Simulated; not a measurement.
# ZrBi2H4Br, a composed functional: a self-consistent calculation at fixed positions

Program: an electronic-structure code (development build), plane waves with its own PAW datasets. The cell is a known structure type with other elements put in, at an estimated volume. It was generated, and needn't be a real material.

## Input

Lengths are in Å, energies in eV and positions fractional. Keys for the starting density, mixing and convergence are left out.

```yaml
crystal:
  lattice:
    - [3.727862, 0.0, 0.0]
    - [0.0, 3.727862, 0.0]
    - [0.0, 0.0, 8.75039]
  atoms:
    - { symbol: Zr, position: [0.0, 0.0, 0.0] }
    - { symbol: Bi, position: [0.5, 0.5, 0.7242] }
    - { symbol: Bi, position: [0.5, 0.5, 0.2758] }
    - { symbol: H, position: [0.5, 0.0, 0.839] }
    - { symbol: H, position: [0.0, 0.5, 0.839] }
    - { symbol: H, position: [0.5, 0.0, 0.161] }
    - { symbol: H, position: [0.0, 0.5, 0.161] }
    - { symbol: Br, position: [0.0, 0.0, 0.5] }
kpoints:
  mp_grid: { grid: [3, 3, 1], shift: [0, 0, 0] }
magnetization:
  spin_polarized: false
scf:
  occupations: { method: fermi_dirac, width: 0.0525 }
hamiltonian:
  pseudopotentials: { kind: paw }
  xc:
    exchange: pbe
    correlation: pbe
    exx: { coeff: 0.111, omega: 0.162 }
basis:
  ecutwfc: 420
```

## Result

The hybrid ran on the mesh above. Its free energy and density were then corrected to a 5×5×2 mesh, by adding the change that a PBE run showed between the two meshes.

- Free energy: -31826.8526 eV per cell, -3978.3566 eV per atom (its zero depends on the PAW datasets)
- Valence electrons: 53
- k-points at the start of the run: 3
- Spin: not polarised

Electrons near each atom are the smooth valence density's integral over a sphere (radii in Å: Zr 1.40, Bi 1.40, H 0.66, Br 1.40). The spheres may overlap, only waves up to 11 Å⁻¹ are summed, and the values aren't ionic charges.

| Atom | Electrons |
|---|---|
| Zr 1 | 9.83 |
| Bi 2 | 12.79 |
| Bi 3 | 12.79 |
| H 4 | 0.64 |
| H 5 | 0.64 |
| H 6 | 0.64 |
| H 7 | 0.64 |
| Br 8 | 6.11 |

Long-wave Fourier components of the smooth valence density, as its integral over the cell times exp(-iG·r), in electrons:

| h k l | d, Å | Re | Im |
|---|---|---|---|
| 0 0 1 | 8.750 | 2.13 | 0.00 |
| 0 0 2 | 4.375 | -8.75 | 0.00 |
| 0 1 0 | 3.728 | -7.97 | 0.00 |
| 1 0 0 | 3.728 | -7.97 | 0.00 |
| 0 1 1 | 3.430 | 6.00 | 0.00 |
| 0 1 -1 | 3.430 | 6.00 | 0.00 |
| 1 0 1 | 3.430 | 6.00 | 0.00 |
| 1 0 -1 | 3.430 | 6.00 | 0.00 |
| 0 0 3 | 2.917 | 7.44 | 0.00 |
| 0 1 2 | 2.837 | 22.0 | 0.00 |
| 0 1 -2 | 2.837 | 22.0 | 0.00 |
| 1 0 2 | 2.837 | 22.0 | 0.00 |
| 1 0 -2 | 2.837 | 22.0 | 0.00 |
| 1 1 0 | 2.636 | 18.3 | 0.00 |

This state isn't known to be the ground state.
